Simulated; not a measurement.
# Si2CeAg2, RPBE: a self-consistent calculation at fixed positions

Program: an electronic-structure code (development build), plane waves with its own PAW datasets. The cell matches entry 1509775 of the Crystallography Open Database, at 0.993 times its volume per atom.

## Input

Lengths are in Å, energies in eV and positions fractional. Keys for the starting density, mixing and convergence are left out.

```yaml
crystal:
  lattice:
    - [-2.11864624, 2.11864624, 5.30783989]
    - [2.11864624, -2.11864624, 5.30783989]
    - [2.11864624, 2.11864624, -5.30783989]
  atoms:
    - { symbol: Si, position: [0.378, 0.378, 0.0] }
    - { symbol: Si, position: [0.622, 0.622, 0.0] }
    - { symbol: Ce, position: [0.0, 0.0, 0.0] }
    - { symbol: Ag, position: [0.75, 0.25, 0.5] }
    - { symbol: Ag, position: [0.25, 0.75, 0.5] }
kpoints:
  mp_grid: { grid: [5, 5, 6], shift: [0.5, 0.5, 0.0] }
magnetization:
  spin_polarized: false
scf:
  occupations: { method: fermi_dirac }
  lower_state_search: "off"
hamiltonian:
  pseudopotentials: { kind: paw }
  xc: rpbe
basis:
  ecutwfc: 420
```

## Result

- Free energy: -23061.8481 eV per cell, -4612.3696 eV per atom (its zero depends on the PAW datasets)
- Energy extrapolated to zero smearing: -23061.7280 eV per cell
- Valence electrons: 58
- k-points at the start of the run: 48
- Spin: not polarised

Electrons near each atom are the smooth valence density's integral over a sphere (radii in Å: Si 1.40, Ce 1.40, Ag 1.40). The spheres may overlap, only waves up to 11 Å⁻¹ are summed, and the values aren't ionic charges.

| Atom | Electrons |
|---|---|
| Si 1 | 3.47 |
| Si 2 | 3.47 |
| Ce 3 | 9.28 |
| Ag 4 | 18.36 |
| Ag 5 | 18.36 |

Long-wave Fourier components of the smooth valence density, as its integral over the cell times exp(-iG·r), in electrons:

| h k l | d, Å | Re | Im |
|---|---|---|---|
| 1 1 -1 | 5.308 | -24.1 | 0.00 |
| 0 1 0 | 3.935 | 3.81 | 0.00 |
| 0 1 -1 | 3.935 | 3.81 | 0.00 |
| 1 0 0 | 3.935 | 3.81 | 0.00 |
| 1 0 -1 | 3.935 | 3.81 | 0.00 |
| 0 0 1 | 2.996 | -18.6 | 0.00 |
| 1 -1 0 | 2.996 | -18.6 | 0.00 |
| 1 2 -2 | 2.716 | 4.78 | 0.00 |
| 1 2 -1 | 2.716 | 4.78 | 0.00 |
| 2 1 -2 | 2.716 | 4.78 | 0.00 |
| 2 1 -1 | 2.716 | 4.78 | 0.00 |
| 2 2 -2 | 2.654 | 24.9 | 0.00 |
| 0 2 -1 | 2.609 | 26.0 | 0.00 |
| 1 1 0 | 2.609 | 26.0 | 0.00 |

This state isn't known to be the ground state.
